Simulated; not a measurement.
# Dy2Cs2Se6Zn2, PBE: a self-consistent calculation at fixed positions

Program: an electronic-structure code (development build), plane waves with its own PAW datasets. The cell is strained, with displaced atoms. It was generated, and needn't be a real material.

## Input

Lengths are in Å, energies in eV and positions fractional. Keys for the starting density, mixing and convergence are left out.

```yaml
crystal:
  lattice:
    - [4.154725, 8.4e-05, -0.000225]
    - [2.077202, -7.934412, -0.000621]
    - [0.000595, -0.000704, -10.98056]
  atoms:
    - { symbol: Dy, position: [0.003856, 0.015173, 0.005797] }
    - { symbol: Dy, position: [0.030385, 0.997159, 0.507069] }
    - { symbol: Cs, position: [0.729062, 0.535698, 0.742948] }
    - { symbol: Cs, position: [0.283547, 0.485793, 0.244151] }
    - { symbol: Se, position: [0.363973, 0.262469, 0.932433] }
    - { symbol: Se, position: [0.622449, 0.768552, 0.437699] }
    - { symbol: Se, position: [0.656628, 0.765966, 0.047327] }
    - { symbol: Se, position: [0.423421, 0.257421, 0.559065] }
    - { symbol: Se, position: [0.058327, 0.891778, 0.73022] }
    - { symbol: Se, position: [0.914245, 0.108589, 0.244373] }
    - { symbol: Zn, position: [0.518999, 0.053448, 0.741857] }
    - { symbol: Zn, position: [0.582261, 0.915101, 0.250723] }
kpoints:
  mp_grid: { grid: [5, 3, 2], shift: [0.0, 0.5, 0.0] }
magnetization:
  spin_polarized: false
scf:
  occupations: { method: fermi_dirac }
  lower_state_search: "off"
hamiltonian:
  pseudopotentials: { kind: paw }
  xc: pbe
basis:
  ecutwfc: 420
```

## Result

- Free energy: -72012.8102 eV per cell, -6001.0675 eV per atom (its zero depends on the PAW datasets)
- Energy extrapolated to zero smearing: -72012.0080 eV per cell
- Valence electrons: 178
- k-points at the start of the run: 16
- Spin: not polarised

Electrons near each atom are the smooth valence density's integral over a sphere (radii in Å: Dy 1.40, Cs 1.40, Se 1.40, Zn 1.40). The spheres may overlap, only waves up to 11 Å⁻¹ are summed, and the values aren't ionic charges.

| Atom | Electrons |
|---|---|
| Dy 1 | 17.82 |
| Dy 2 | 17.90 |
| Cs 3 | 6.71 |
| Cs 4 | 6.70 |
| Se 5 | 14.97 |
| Se 6 | 15.09 |
| Se 7 | 15.03 |
| Se 8 | 14.99 |
| Se 9 | 15.24 |
| Se 10 | 15.12 |
| Zn 11 | 11.29 |
| Zn 12 | 11.36 |

Long-wave Fourier components of the smooth valence density, as its integral over the cell times exp(-iG·r), in electrons:

| h k l | d, Å | Re | Im |
|---|---|---|---|
| 0 0 1 | 10.981 | -1.90 | 1.58 |
| 0 1 0 | 7.934 | 66.9 | 1.38 |
| 0 1 1 | 6.432 | 7.59 | -3.29 |
| 0 1 -1 | 6.431 | -12.0 | -1.81 |
| 0 0 2 | 5.490 | 14.2 | -6.10 |
| 0 1 2 | 4.515 | 4.61 | -7.59 |
| 0 1 -2 | 4.514 | 4.33 | 4.27 |
| 1 0 0 | 4.019 | -2.90 | 8.73 |
| 1 1 0 | 4.019 | 0.81 | 8.49 |
| 0 2 0 | 3.967 | 5.36 | 7.55 |
| 1 1 1 | 3.775 | -18.7 | 0.65 |
| 1 0 1 | 3.775 | 22.3 | -0.27 |
| 1 0 -1 | 3.774 | -13.9 | 3.23 |
| 1 1 -1 | 3.774 | 8.49 | -1.33 |

This state isn't known to be the ground state.
